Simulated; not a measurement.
# Pd2Eu, r2SCAN: a self-consistent calculation at fixed positions

Program: an electronic-structure code (development build), plane waves with its own PAW datasets. The cell matches entry 1542018 of the Crystallography Open Database, at 1.021 times its volume per atom.

## Input

Lengths are in Å, energies in eV and positions fractional. Keys for the starting density, mixing and convergence are left out.

```yaml
crystal:
  lattice:
    - [-2.1052542, 2.1052542, 4.90537825]
    - [2.1052542, -2.1052542, 4.90537825]
    - [2.1052542, 2.1052542, -4.90537825]
  atoms:
    - { symbol: Pd, position: [0.75, 0.25, 0.5] }
    - { symbol: Pd, position: [0.25, 0.75, 0.5] }
    - { symbol: Eu, position: [0.0, 0.0, 0.0] }
kpoints:
  mp_grid: { grid: [5, 5, 6], shift: [0.0, 0.0, 0.5] }
magnetization:
  spin_polarized: true
scf:
  occupations: { method: fermi_dirac }
hamiltonian:
  pseudopotentials: { kind: paw }
  xc: r2scan
basis:
  ecutwfc: 500
```

## Result

- Free energy: -22752.2632 eV per cell, -7584.0877 eV per atom (its zero depends on the PAW datasets)
- Energy extrapolated to zero smearing: -22752.2033 eV per cell
- Valence electrons: 53
- k-points at the start of the run: 45
- Spin: collinear
- Total spin moment of the cell: about 6.9 μB

Electrons near each atom are the smooth valence density's integral over a sphere (radii in Å: Pd 1.40, Eu 1.40). The spheres may overlap, only waves up to 11 Å⁻¹ are summed, and the values aren't ionic charges. The spin moments are the program's own, from other spheres that don't overlap.

| Atom | Electrons | Spin moment, μB |
|---|---|---|
| Pd 1 | 17.11 | -0.06 |
| Pd 2 | 17.11 | -0.06 |
| Eu 3 | 14.71 | 6.81 |

Long-wave Fourier components of the smooth valence density, as its integral over the cell times exp(-iG·r), in electrons:

| h k l | d, Å | Re | Im |
|---|---|---|---|
| 1 1 -1 | 4.905 | -17.4 | 0.00 |
| 0 1 0 | 3.869 | 11.7 | 0.00 |
| 0 1 -1 | 3.869 | 11.7 | 0.00 |
| 1 0 0 | 3.869 | 11.7 | 0.00 |
| 1 0 -1 | 3.869 | 11.7 | 0.00 |
| 1 -1 0 | 2.977 | -13.5 | 0.00 |
| 0 0 1 | 2.977 | -13.5 | 0.00 |
| 1 2 -1 | 2.583 | 8.44 | 0.00 |
| 1 2 -2 | 2.583 | 8.44 | 0.00 |
| 2 1 -2 | 2.583 | 8.44 | 0.00 |
| 2 1 -1 | 2.583 | 8.44 | 0.00 |
| 0 2 -1 | 2.545 | 28.5 | 0.00 |
| 1 1 0 | 2.545 | 28.5 | 0.00 |
| 1 1 -2 | 2.545 | 28.5 | 0.00 |

This state isn't known to be the ground state.
